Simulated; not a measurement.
# Pb3Tb, r2SCAN: a self-consistent calculation at fixed positions

Program: an electronic-structure code (development build), plane waves with its own PAW datasets. The cell is a known structure type with other elements put in, at an estimated volume. It was generated, and needn't be a real material.

## Input

Lengths are in Å, energies in eV and positions fractional. Keys for the starting density, mixing and convergence are left out.

```yaml
crystal:
  lattice:
    - [4.9000132, 0.0, 0.0]
    - [0.0, 4.9000132, 0.0]
    - [0.0, 0.0, 4.9000132]
  atoms:
    - { symbol: Pb, position: [0.0, 0.5, 0.5] }
    - { symbol: Pb, position: [0.5, 0.0, 0.5] }
    - { symbol: Pb, position: [0.5, 0.5, 0.0] }
    - { symbol: Tb, position: [0.0, 0.0, 0.0] }
kpoints:
  mp_grid: { grid: [4, 4, 4], shift: [0.5, 0.5, 0.5] }
magnetization:
  spin_polarized: false
scf:
  occupations: { method: fermi_dirac }
  lower_state_search: standard
hamiltonian:
  pseudopotentials: { kind: paw }
  xc: r2scan
basis:
  ecutwfc: 500
```

## Result

- Free energy: -45715.7723 eV per cell, -11428.9431 eV per atom (its zero depends on the PAW datasets)
- Energy extrapolated to zero smearing: -45715.6749 eV per cell
- Valence electrons: 61
- k-points at the start of the run: 32 (the crystal's symmetry wasn't imposed)
- Spin: not polarised

Electrons near each atom are the smooth valence density's integral over a sphere (radii in Å: Pb 1.40, Tb 1.40). The spheres may overlap, only waves up to 11 Å⁻¹ are summed, and the values aren't ionic charges.

| Atom | Electrons |
|---|---|
| Pb 1 | 12.04 |
| Pb 2 | 12.04 |
| Pb 3 | 12.04 |
| Tb 4 | 16.74 |

Long-wave Fourier components of the smooth valence density, as its integral over the cell times exp(-iG·r), in electrons:

| h k l | d, Å | Re | Im |
|---|---|---|---|
| 0 0 1 | 4.900 | 4.45 | 0.00 |
| 0 1 0 | 4.900 | 4.45 | 0.00 |
| 1 0 0 | 4.900 | 4.45 | 0.00 |
| 0 1 1 | 3.465 | 4.13 | 0.00 |
| 0 1 -1 | 3.465 | 4.13 | 0.00 |
| 1 0 1 | 3.465 | 4.13 | 0.00 |
| 1 0 -1 | 3.465 | 4.13 | 0.00 |
| 1 1 0 | 3.465 | 4.13 | 0.00 |
| 1 -1 0 | 3.465 | 4.13 | 0.00 |
| 1 1 1 | 2.829 | 32.1 | 0.00 |
| 1 1 -1 | 2.829 | 32.1 | 0.00 |
| 1 -1 1 | 2.829 | 32.1 | 0.00 |
| 1 -1 -1 | 2.829 | 32.1 | 0.00 |
| 0 0 2 | 2.450 | 27.3 | 0.00 |

This state isn't known to be the ground state.
